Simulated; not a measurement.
# Se3In2S, PBE: a self-consistent calculation at fixed positions

Program: an electronic-structure code (development build), plane waves with its own PAW datasets. The cell is a crystal's, with a point defect. It was generated, and needn't be a real material.

## Input

Lengths are in Å, energies in eV and positions fractional. Keys for the starting density, mixing and convergence are left out.

```yaml
crystal:
  lattice:
    - [2.218584, 3.784309, 0.069002]
    - [-2.10743, 3.720134, 0.083521]
    - [-2.179627, 1.431804, 10.037207]
  atoms:
    - { symbol: Se, position: [0.371235, 0.260204, 0.178228] }
    - { symbol: Se, position: [0.579575, 0.796325, 0.785443] }
    - { symbol: In, position: [0.252555, 0.575424, 0.67436] }
    - { symbol: In, position: [0.778584, 0.492808, 0.320596] }
    - { symbol: Se, position: [0.98974, 0.027954, 0.991948] }
    - { symbol: S, position: [0.468891, 0.988528, 0.530388] }
kpoints:
  mp_grid: { grid: [5, 5, 2], shift: [0.0, 0.5, 0.5] }
magnetization:
  spin_polarized: false
scf:
  occupations: { method: fermi_dirac }
  lower_state_search: "off"
hamiltonian:
  pseudopotentials: { kind: paw }
  xc: pbe
basis:
  ecutwfc: 420
```

## Result

- Free energy: -28504.2706 eV per cell, -4750.7118 eV per atom (its zero depends on the PAW datasets)
- Energy extrapolated to zero smearing: -28504.2161 eV per cell
- Valence electrons: 80
- k-points at the start of the run: 25
- Spin: not polarised

Electrons near each atom are the smooth valence density's integral over a sphere (radii in Å: Se 1.40, In 1.40, S 1.32). The spheres may overlap, only waves up to 11 Å⁻¹ are summed, and the values aren't ionic charges.

| Atom | Electrons |
|---|---|
| Se 1 | 14.78 |
| Se 2 | 14.92 |
| In 3 | 11.43 |
| In 4 | 11.24 |
| Se 5 | 14.64 |
| S 6 | 5.19 |

Long-wave Fourier components of the smooth valence density, as its integral over the cell times exp(-iG·r), in electrons:

| h k l | d, Å | Re | Im |
|---|---|---|---|
| 0 0 1 | 9.998 | 9.19 | 2.79 |
| 0 0 2 | 4.999 | -15.5 | -5.49 |
| 1 0 0 | 3.772 | -9.05 | -3.10 |
| 1 1 0 | 3.701 | -5.28 | -2.84 |
| 0 1 1 | 3.683 | -9.81 | -0.44 |
| 1 1 1 | 3.673 | 10.4 | 5.45 |
| 1 0 -1 | 3.667 | 6.76 | 3.57 |
| 0 1 0 | 3.568 | 1.60 | 1.16 |
| 1 0 1 | 3.406 | 10.2 | -4.93 |
| 0 1 2 | 3.353 | 10.9 | -4.95 |
| 0 0 3 | 3.333 | 6.40 | -2.34 |
| 1 1 -1 | 3.298 | 5.78 | -1.84 |
| 1 1 2 | 3.240 | 40.8 | 1.80 |
| 1 0 -2 | 3.187 | 42.9 | -5.11 |

This state isn't known to be the ground state.
